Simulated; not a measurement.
# Na3Au3Sb2, r2SCAN: a self-consistent calculation at fixed positions

Program: an electronic-structure code (development build), plane waves with its own PAW datasets. The cell is a known structure type with other elements put in, at an estimated volume. It was generated, and needn't be a real material.

## Input

Lengths are in Å, energies in eV and positions fractional. Keys for the starting density, mixing and convergence are left out.

```yaml
crystal:
  lattice:
    - [5.809811, 0.0, 0.0]
    - [-2.904906, 5.031449, 0.0]
    - [-2.904906, 1.67715, 6.724055]
  atoms:
    - { symbol: Na, position: [0.5, 0.5, 0.5] }
    - { symbol: Au, position: [0.5, 0.0, 0.0] }
    - { symbol: Au, position: [0.0, 0.5, 0.0] }
    - { symbol: Au, position: [0.5, 0.5, 0.0] }
    - { symbol: Sb, position: [0.2423, 0.7577, 0.7269] }
    - { symbol: Sb, position: [0.7577, 0.2423, 0.2731] }
    - { symbol: Na, position: [0.0807, 0.9193, 0.2421] }
    - { symbol: Na, position: [0.9193, 0.0807, 0.7579] }
kpoints:
  mp_grid: { grid: [4, 4, 3], shift: [0.5, 0.5, 0.0] }
magnetization:
  spin_polarized: false
scf:
  occupations: { method: fermi_dirac, width: 0.0153 }
  lower_state_search: "off"
hamiltonian:
  pseudopotentials: { kind: paw }
  xc: r2scan
basis:
  ecutwfc: 500
```

## Result

- Free energy: -56956.8675 eV per cell, -7119.6084 eV per atom (its zero depends on the PAW datasets)
- Energy extrapolated to zero smearing: -56956.8675 eV per cell
- Valence electrons: 114
- k-points at the start of the run: 16
- Spin: not polarised

Electrons near each atom are the smooth valence density's integral over a sphere (radii in Å: Na 1.40, Au 1.40, Sb 1.40). The spheres may overlap, only waves up to 11 Å⁻¹ are summed, and the values aren't ionic charges.

| Atom | Electrons |
|---|---|
| Na 1 | 8.12 |
| Au 2 | 18.10 |
| Au 3 | 18.10 |
| Au 4 | 18.10 |
| Sb 5 | 13.50 |
| Sb 6 | 13.50 |
| Na 7 | 8.22 |
| Na 8 | 8.22 |

Long-wave Fourier components of the smooth valence density, as its integral over the cell times exp(-iG·r), in electrons:

| h k l | d, Å | Re | Im |
|---|---|---|---|
| 0 0 1 | 6.724 | 40.2 | 0.00 |
| 0 1 0 | 4.882 | -8.68 | 0.00 |
| 1 0 0 | 4.882 | -8.68 | 0.00 |
| 1 -1 -1 | 4.882 | -8.68 | 0.00 |
| 0 1 1 | 4.502 | -22.8 | 0.00 |
| 1 -1 0 | 4.502 | -22.8 | 0.00 |
| 1 0 -1 | 4.502 | -22.8 | 0.00 |
| 0 1 -1 | 3.562 | 7.27 | 0.00 |
| 1 0 1 | 3.562 | 7.27 | 0.00 |
| 1 -1 -2 | 3.562 | 7.26 | 0.00 |
| 0 0 2 | 3.362 | 13.0 | 0.00 |
| 0 1 2 | 3.147 | -25.4 | 0.00 |
| 1 -1 1 | 3.147 | -25.4 | 0.00 |
| 1 0 -2 | 3.147 | -25.4 | 0.00 |

This state isn't known to be the ground state.
